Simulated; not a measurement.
# H3NiHf2, PBEsol with spin-orbit coupling: a self-consistent calculation at fixed positions

Program: an electronic-structure code (development build), plane waves with its own PAW datasets. The cell is a known structure type with other elements put in, at an estimated volume. It was generated, and needn't be a real material.

## Input

Lengths are in Å, energies in eV and positions fractional. Keys for the starting density, mixing and convergence are left out.

```yaml
crystal:
  lattice:
    - [3.159597, 0.0, 0.0]
    - [0.0, 3.159597, 0.0]
    - [0.0, 0.0, 6.92467]
  atoms:
    - { symbol: H, position: [0.5, 0.5, 0.0] }
    - { symbol: Ni, position: [0.0, 0.0, 0.0] }
    - { symbol: Hf, position: [0.0, 0.5, 0.734] }
    - { symbol: Hf, position: [0.5, 0.0, 0.266] }
    - { symbol: H, position: [0.0, 0.5, 0.382] }
    - { symbol: H, position: [0.5, 0.0, 0.618] }
kpoints:
  mp_grid: { grid: [6, 6, 3], shift: [0.0, 0.0, 0.5] }
magnetization:
  noncollinear: true
  spin_orbit: true
scf:
  occupations: { method: fermi_dirac }
hamiltonian:
  pseudopotentials: { kind: paw_fr }
  xc: pbesol
basis:
  ecutwfc: 420
```

## Result

- Free energy: -37084.1132 eV per cell, -6180.6855 eV per atom (its zero depends on the PAW datasets)
- Energy extrapolated to zero smearing: -37084.0606 eV per cell
- Valence electrons: 73
- k-points at the start of the run: 20
- Spin: spinor wavefunctions, with every site's spin moment under 0.01 μB

Electrons near each atom are the smooth valence density's integral over a sphere (radii in Å: H 0.66, Ni 1.38, Hf 1.40). The spheres may overlap, only waves up to 11 Å⁻¹ are summed, and the values aren't ionic charges.

| Atom | Electrons |
|---|---|
| H 1 | 0.55 |
| Ni 2 | 18.10 |
| Hf 3 | 24.07 |
| Hf 4 | 24.07 |
| H 5 | 0.59 |
| H 6 | 0.59 |

Long-wave Fourier components of the smooth valence density, as its integral over the cell times exp(-iG·r), in electrons:

| h k l | d, Å | Re | Im |
|---|---|---|---|
| 0 0 1 | 6.925 | 11.8 | 0.00 |
| 0 0 2 | 3.462 | -21.9 | 0.00 |
| 0 1 0 | 3.160 | 13.4 | 0.00 |
| 1 0 0 | 3.160 | 13.4 | 0.00 |
| 0 1 1 | 2.874 | 12.8 | -32.7 |
| 0 1 -1 | 2.874 | 12.8 | 32.7 |
| 1 0 1 | 2.874 | 12.8 | 32.7 |
| 1 0 -1 | 2.874 | 12.8 | -32.7 |
| 0 1 2 | 2.334 | 11.3 | 4.65 |
| 0 1 -2 | 2.334 | 11.3 | -4.65 |
| 1 0 2 | 2.334 | 11.3 | -4.65 |
| 1 0 -2 | 2.334 | 11.3 | 4.65 |
| 0 0 3 | 2.308 | 21.1 | 0.00 |
| 1 1 0 | 2.234 | -16.3 | 0.00 |

This state isn't known to be the ground state.
